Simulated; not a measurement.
# PbTiO3, r2SCAN: a self-consistent calculation at fixed positions

Program: an electronic-structure code (development build), plane waves with its own PAW datasets. The cell is a known structure type with other elements put in, at an estimated volume. It was generated, and needn't be a real material.

## Input

Lengths are in Å, energies in eV and positions fractional. Keys for the starting density, mixing and convergence are left out.

```yaml
crystal:
  lattice:
    - [3.83818656, 0.0, 0.0]
    - [0.0, 3.83818656, 0.0]
    - [0.0, 0.0, 3.86064593]
  atoms:
    - { symbol: Pb, position: [0.0, 0.0, 0.0] }
    - { symbol: Ti, position: [0.5, 0.5, 0.5021] }
    - { symbol: O, position: [0.5, 0.5, 0.9847] }
    - { symbol: O, position: [0.5, 0.0, 0.513] }
    - { symbol: O, position: [0.0, 0.5, 0.513] }
kpoints:
  mp_grid: { grid: [5, 5, 5], shift: [0.5, 0.5, 0.5] }
magnetization:
  spin_polarized: false
scf:
  occupations: { method: fermi_dirac, width: 0.0361 }
  lower_state_search: "off"
hamiltonian:
  pseudopotentials: { kind: paw }
  xc: r2scan
basis:
  ecutwfc: 500
```

## Result

- Free energy: -16135.5117 eV per cell, -3227.1023 eV per atom (its zero depends on the PAW datasets)
- Energy extrapolated to zero smearing: -16135.5117 eV per cell
- Valence electrons: 44
- k-points at the start of the run: 18
- Spin: not polarised

Electrons near each atom are the smooth valence density's integral over a sphere (radii in Å: Pb 1.40, Ti 1.40, O 0.95). The spheres may overlap, only waves up to 11 Å⁻¹ are summed, and the values aren't ionic charges.

| Atom | Electrons |
|---|---|
| Pb 1 | 11.84 |
| Ti 2 | 12.33 |
| O 3 | 5.79 |
| O 4 | 5.79 |
| O 5 | 5.79 |

Long-wave Fourier components of the smooth valence density, as its integral over the cell times exp(-iG·r), in electrons:

| h k l | d, Å | Re | Im |
|---|---|---|---|
| 0 0 1 | 3.861 | -4.35 | 1.44 |
| 0 1 0 | 3.838 | -4.35 | 0.00 |
| 1 0 0 | 3.838 | -4.35 | 0.00 |
| 0 1 1 | 2.722 | 9.10 | -0.51 |
| 0 1 -1 | 2.722 | 9.10 | 0.51 |
| 1 0 1 | 2.722 | 9.10 | -0.51 |
| 1 0 -1 | 2.722 | 9.10 | 0.51 |
| 1 1 0 | 2.714 | 9.05 | 0.00 |
| 1 -1 0 | 2.714 | 9.05 | 0.00 |
| 1 1 1 | 2.220 | 10.2 | -0.16 |
| 1 1 -1 | 2.220 | 10.2 | 0.16 |
| 1 -1 1 | 2.220 | 10.2 | -0.16 |
| 1 -1 -1 | 2.220 | 10.2 | 0.16 |
| 0 0 2 | 1.930 | 17.2 | -0.51 |

This state isn't known to be the ground state.
